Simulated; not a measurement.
# Ni2Ge2Ce, r2SCAN: a self-consistent calculation at fixed positions

Program: an electronic-structure code (development build), plane waves with its own PAW datasets. The cell is a known structure type with other elements put in, at an estimated volume. It was generated, and needn't be a real material.

## Input

Lengths are in Å, energies in eV and positions fractional. Keys for the starting density, mixing and convergence are left out.

```yaml
crystal:
  lattice:
    - [0.0, 4.142525, 0.0]
    - [4.142525, 0.0, 0.0]
    - [2.071262, 2.071262, -4.847298]
  atoms:
    - { symbol: Ni, position: [0.75, 0.25, 0.5] }
    - { symbol: Ni, position: [0.25, 0.75, 0.5] }
    - { symbol: Ge, position: [0.3684, 0.3684, 0.2632] }
    - { symbol: Ge, position: [0.6316, 0.6316, 0.7368] }
    - { symbol: Ce, position: [0.0, 0.0, 0.0] }
kpoints:
  mp_grid: { grid: [5, 5, 4], shift: [0.5, 0.5, 0.5] }
magnetization:
  spin_polarized: false
scf:
  occupations: { method: fermi_dirac }
  lower_state_search: standard
hamiltonian:
  pseudopotentials: { kind: paw }
  xc: r2scan
basis:
  ecutwfc: 500
```

## Result

- Free energy: -26889.5368 eV per cell, -5377.9074 eV per atom (its zero depends on the PAW datasets)
- Energy extrapolated to zero smearing: -26889.4327 eV per cell
- Valence electrons: 76
- k-points at the start of the run: 30
- Spin: not polarised

Electrons near each atom are the smooth valence density's integral over a sphere (radii in Å: Ni 1.38, Ge 1.40, Ce 1.40). The spheres may overlap, only waves up to 11 Å⁻¹ are summed, and the values aren't ionic charges.

| Atom | Electrons |
|---|---|
| Ni 1 | 17.89 |
| Ni 2 | 17.89 |
| Ge 3 | 13.34 |
| Ge 4 | 13.34 |
| Ce 5 | 9.41 |

Long-wave Fourier components of the smooth valence density, as its integral over the cell times exp(-iG·r), in electrons:

| h k l | d, Å | Re | Im |
|---|---|---|---|
| 0 0 1 | 4.847 | -26.1 | 0.00 |
| 0 1 0 | 3.809 | -8.46 | 0.00 |
| 1 0 0 | 3.809 | -8.46 | 0.00 |
| 0 1 1 | 3.809 | -8.46 | 0.00 |
| 1 0 1 | 3.809 | -8.46 | 0.00 |
| 1 1 1 | 2.929 | -3.66 | 0.00 |
| 1 -1 0 | 2.929 | -3.67 | 0.00 |
| 0 1 2 | 2.548 | 17.0 | 0.00 |
| 0 1 -1 | 2.548 | 17.0 | 0.00 |
| 1 0 2 | 2.548 | 17.0 | 0.00 |
| 1 0 -1 | 2.548 | 17.0 | 0.00 |
| 1 1 0 | 2.507 | 26.4 | 0.00 |
| 1 -1 1 | 2.507 | 26.4 | 0.00 |
| 1 -1 -1 | 2.507 | 26.4 | 0.00 |

This state isn't known to be the ground state.
